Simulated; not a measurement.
# I2Ge2Al2, PBEsol: a self-consistent calculation at fixed positions

Program: an electronic-structure code (development build), plane waves with its own PAW datasets. The cell is a known structure type with other elements put in, at an estimated volume, with no exact symmetry. It was generated, and needn't be a real material.

## Input

Lengths are in Å, energies in eV and positions fractional. Keys for the starting density, mixing and convergence are left out.

```yaml
crystal:
  lattice:
    - [4.65671656, -0.0103447, 0.0129027]
    - [-0.0103447, 4.64223318, -0.02536062]
    - [0.02301404, -0.04523325, 8.21757806]
  atoms:
    - { symbol: I, position: [0.238969, 0.293545, 0.610734] }
    - { symbol: I, position: [0.738876, 0.765065, 0.385185] }
    - { symbol: Ge, position: [0.238955, 0.270694, 0.21918] }
    - { symbol: Ge, position: [0.766885, 0.771737, 0.783146] }
    - { symbol: Al, position: [0.739594, 0.241644, 0.01071] }
    - { symbol: Al, position: [0.252262, 0.75839, 0.988096] }
kpoints:
  mp_grid: { grid: [4, 4, 3], shift: [0.5, 0.0, 0.0] }
magnetization:
  spin_polarized: false
scf:
  occupations: { method: cold, width: 0.0381 }
  lower_state_search: "off"
hamiltonian:
  pseudopotentials: { kind: paw }
  xc: pbesol
basis:
  ecutwfc: 420
```

## Result

- Free energy: -24418.4172 eV per cell, -4069.7362 eV per atom (its zero depends on the PAW datasets)
- Energy extrapolated to zero smearing: -24418.4171 eV per cell
- Valence electrons: 68
- k-points at the start of the run: 24
- Spin: not polarised

Electrons near each atom are the smooth valence density's integral over a sphere (radii in Å: I 1.40, Ge 1.40, Al 1.40). The spheres may overlap, only waves up to 11 Å⁻¹ are summed, and the values aren't ionic charges.

| Atom | Electrons |
|---|---|
| I 1 | 14.95 |
| I 2 | 14.95 |
| Ge 3 | 12.50 |
| Ge 4 | 12.52 |
| Al 5 | 1.68 |
| Al 6 | 1.69 |

Long-wave Fourier components of the smooth valence density, as its integral over the cell times exp(-iG·r), in electrons:

| h k l | d, Å | Re | Im |
|---|---|---|---|
| 0 0 1 | 8.217 | -13.9 | -0.32 |
| 1 0 0 | 4.657 | 1.92 | -0.03 |
| 0 1 0 | 4.642 | -2.11 | 0.44 |
| 0 0 2 | 4.109 | -14.3 | 0.41 |
| 1 0 1 | 4.061 | -4.92 | 1.88 |
| 0 1 -1 | 4.061 | 7.56 | 0.10 |
| 1 0 -1 | 4.042 | 5.52 | -1.17 |
| 0 1 1 | 4.023 | -3.85 | 0.00 |
| 1 -1 0 | 3.295 | 39.7 | 7.71 |
| 1 1 0 | 3.280 | -40.1 | 5.52 |
| 0 1 -2 | 3.093 | 27.4 | -5.12 |
| 1 0 2 | 3.089 | -29.5 | -1.62 |
| 1 0 -2 | 3.072 | 26.2 | 0.84 |
| 1 -1 1 | 3.071 | -11.5 | -3.83 |

This state isn't known to be the ground state.
